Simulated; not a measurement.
# Au10Na20, r2SCAN: a self-consistent calculation at fixed positions

Program: an electronic-structure code (development build), plane waves with its own PAW datasets. The cell is a slab in vacuum. It was generated, and needn't be a real material.

## Input

Lengths are in Å, energies in eV and positions fractional. Keys for the starting density, mixing and convergence are left out.

```yaml
crystal:
  lattice:
    - [5.883781, 0.0, 0.0]
    - [-1.266328, -5.85441, 0.0]
    - [0.0, 0.0, 38.68954076]
  atoms:
    - { symbol: Au, position: [0.720261, 0.272476, 0.29456413] }
    - { symbol: Au, position: [0.313593, 0.642971, 0.41692087] }
    - { symbol: Au, position: [0.997083, 0.019641, 0.53012022] }
    - { symbol: Au, position: [0.571413, 0.378412, 0.6542067] }
    - { symbol: Au, position: [0.22926, 0.762675, 0.77026916] }
    - { symbol: Au, position: [0.923189, 0.067867, 0.24125727] }
    - { symbol: Au, position: [0.527651, 0.473751, 0.35215973] }
    - { symbol: Au, position: [0.180767, 0.809887, 0.47202506] }
    - { symbol: Au, position: [0.795379, 0.173359, 0.59141275] }
    - { symbol: Au, position: [0.44012, 0.525515, 0.71226259] }
    - { symbol: Na, position: [0.766805, 0.516064, 0.21969762] }
    - { symbol: Na, position: [0.378395, 0.939289, 0.34216213] }
    - { symbol: Na, position: [0.053363, 0.333767, 0.45880269] }
    - { symbol: Na, position: [0.643778, 0.653282, 0.58162337] }
    - { symbol: Na, position: [0.264059, 0.017039, 0.70237914] }
    - { symbol: Na, position: [0.262218, 0.443975, 0.27741103] }
    - { symbol: Na, position: [0.88438, 0.787534, 0.40629585] }
    - { symbol: Na, position: [0.507609, 0.135616, 0.52261676] }
    - { symbol: Na, position: [0.15062, 0.525423, 0.64600002] }
    - { symbol: Na, position: [0.768198, 0.865229, 0.76436667] }
    - { symbol: Na, position: [0.889483, 0.826497, 0.30265939] }
    - { symbol: Na, position: [0.517189, 0.179401, 0.42250463] }
    - { symbol: Na, position: [0.134178, 0.546853, 0.54301199] }
    - { symbol: Na, position: [0.789031, 0.94715, 0.66321249] }
    - { symbol: Na, position: [0.382662, 0.272125, 0.78030238] }
    - { symbol: Na, position: [0.342489, 0.917254, 0.24143536] }
    - { symbol: Na, position: [0.002609, 0.338014, 0.36472912] }
    - { symbol: Na, position: [0.620992, 0.678737, 0.48228843] }
    - { symbol: Na, position: [0.209359, 0.062245, 0.60174005] }
    - { symbol: Na, position: [0.870783, 0.425024, 0.73156188] }
kpoints:
  mp_grid: { grid: [3, 3, 1], shift: [0.5, 0.5, 0.0] }
magnetization:
  spin_polarized: false
scf:
  occupations: { method: gaussian, width: 0.0369 }
  lower_state_search: "off"
hamiltonian:
  pseudopotentials: { kind: paw }
  xc: r2scan
efield:
  axis: 3
  dipole_correction: true
basis:
  ecutwfc: 500
```

## Result

- Free energy: -161411.8890 eV per cell, -5380.3963 eV per atom (its zero depends on the PAW datasets)
- Energy extrapolated to zero smearing: -161411.8822 eV per cell
- Valence electrons: 370
- k-points at the start of the run: 5
- Spin: not polarised

Electrons near each atom are the smooth valence density's integral over a sphere (radii in Å: Au 1.40, Na 1.40). The spheres may overlap, only waves up to 11 Å⁻¹ are summed, and the values aren't ionic charges.

| Atom | Electrons |
|---|---|
| Au 1 | 17.79 |
| Au 2 | 17.88 |
| Au 3 | 17.78 |
| Au 4 | 17.83 |
| Au 5 | 17.79 |
| Au 6 | 17.81 |
| Au 7 | 17.76 |
| Au 8 | 17.88 |
| Au 9 | 17.79 |
| Au 10 | 17.85 |
| Na 11 | 8.18 |
| Na 12 | 8.24 |
| Na 13 | 8.34 |
| Na 14 | 8.23 |
| Na 15 | 8.27 |
| Na 16 | 8.25 |
| Na 17 | 8.28 |
| Na 18 | 8.27 |
| Na 19 | 8.27 |
| Na 20 | 8.25 |
| Na 21 | 8.29 |
| Na 22 | 8.24 |
| Na 23 | 8.25 |
| Na 24 | 8.24 |
| Na 25 | 8.22 |
| Na 26 | 8.25 |
| Na 27 | 8.26 |
| Na 28 | 8.28 |
| Na 29 | 8.31 |
| Na 30 | 8.28 |

Long-wave Fourier components of the smooth valence density, as its integral over the cell times exp(-iG·r), in electrons:

| h k l | d, Å | Re | Im |
|---|---|---|---|
| 0 0 1 | 38.690 | -188 | 3.25 |
| 0 0 2 | 19.345 | -57.8 | 4.49 |
| 0 0 3 | 12.896 | 38.4 | -5.14 |
| 0 0 4 | 9.672 | 54.5 | -2.42 |
| 0 0 5 | 7.738 | -5.42 | -2.41 |
| 0 0 6 | 6.448 | -39.5 | 9.44 |
| 0 1 0 | 5.854 | -9.34 | -3.21 |
| 0 1 1 | 5.788 | -6.29 | -6.03 |
| 0 1 -1 | 5.788 | 11.8 | 7.29 |
| 1 0 0 | 5.751 | -6.19 | -6.28 |
| 1 0 1 | 5.688 | 19.5 | -8.48 |
| 1 0 -1 | 5.688 | -21.6 | 22.6 |
| 0 1 2 | 5.603 | -6.60 | -0.27 |
| 0 1 -2 | 5.603 | 44.5 | 30.3 |

This state isn't known to be the ground state.
